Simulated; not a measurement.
# Na4Ag2Sb2, a composed functional: a self-consistent calculation at fixed positions

Program: an electronic-structure code (development build), plane waves with its own PAW datasets. The cell is a known structure type with other elements put in, at an estimated volume, with no exact symmetry. It was generated, and needn't be a real material.

## Input

Lengths are in Å, energies in eV and positions fractional. Keys for the starting density, mixing and convergence are left out.

```yaml
crystal:
  lattice:
    - [4.66171595, 3.9619647, -0.02275384]
    - [4.61753523, -3.91001868, -0.02241914]
    - [0.02806465, 0.00024486, -5.72563927]
  atoms:
    - { symbol: Na, position: [0.682563, 0.967829, 0.778445] }
    - { symbol: Na, position: [0.291418, 0.069158, 0.288375] }
    - { symbol: Na, position: [0.94858, 0.689364, 0.2549] }
    - { symbol: Na, position: [0.0296, 0.329777, 0.736561] }
    - { symbol: Ag, position: [0.474931, 0.426278, 0.986007] }
    - { symbol: Ag, position: [0.459681, 0.473087, 0.461831] }
    - { symbol: Sb, position: [0.241828, 0.762149, 0.773379] }
    - { symbol: Sb, position: [0.820917, 0.198397, 0.218922] }
kpoints:
  mp_grid: { grid: [3, 3, 3], shift: [0.5, 0.5, 0.0] }
magnetization:
  spin_polarized: false
scf:
  occupations: { method: fermi_dirac }
  lower_state_search: "off"
hamiltonian:
  pseudopotentials: { kind: paw }
  xc:
    exchange: { pbe: { weight: 1.0, kappa: 1.222, mu: 0.1706 } }
    correlation: pbesol
basis:
  ecutwfc: 420
```

## Result

- Free energy: -33974.2093 eV per cell, -4246.7762 eV per atom (its zero depends on the PAW datasets)
- Energy extrapolated to zero smearing: -33974.2068 eV per cell
- Valence electrons: 104
- k-points at the start of the run: 14
- Spin: not polarised

Electrons near each atom are the smooth valence density's integral over a sphere (radii in Å: Na 1.40, Ag 1.40, Sb 1.40). The spheres may overlap, only waves up to 11 Å⁻¹ are summed, and the values aren't ionic charges.

| Atom | Electrons |
|---|---|
| Na 1 | 8.26 |
| Na 2 | 8.28 |
| Na 3 | 8.25 |
| Na 4 | 8.26 |
| Ag 5 | 18.15 |
| Ag 6 | 18.06 |
| Sb 7 | 13.21 |
| Sb 8 | 13.21 |

Long-wave Fourier components of the smooth valence density, as the integral over the cell of the density times exp(-iG·r), in electrons:

| h k l | d, Å | Re | Im |
|---|---|---|---|
| 1 0 0 | 6.036 | -16.8 | -7.55 |
| 0 1 0 | 5.970 | -18.4 | -11.2 |
| 0 0 1 | 5.725 | 3.38 | -2.35 |
| 1 1 0 | 4.639 | 31.7 | 14.3 |
| 1 0 1 | 4.167 | 9.87 | 1.68 |
| 0 1 1 | 4.145 | -10.7 | -3.82 |
| 1 0 -1 | 4.141 | -10.9 | 7.54 |
| 0 1 -1 | 4.119 | 14.4 | -2.90 |
| 1 -1 0 | 3.936 | 7.22 | 2.61 |
| 1 1 1 | 3.622 | 2.85 | 3.42 |
| 1 1 -1 | 3.587 | 3.60 | 6.36 |
| 1 -1 1 | 3.243 | -21.4 | -10.5 |
| 1 -1 -1 | 3.243 | 14.8 | 7.55 |
| 2 0 0 | 3.018 | 10.1 | 16.1 |

This state isn't known to be the ground state.
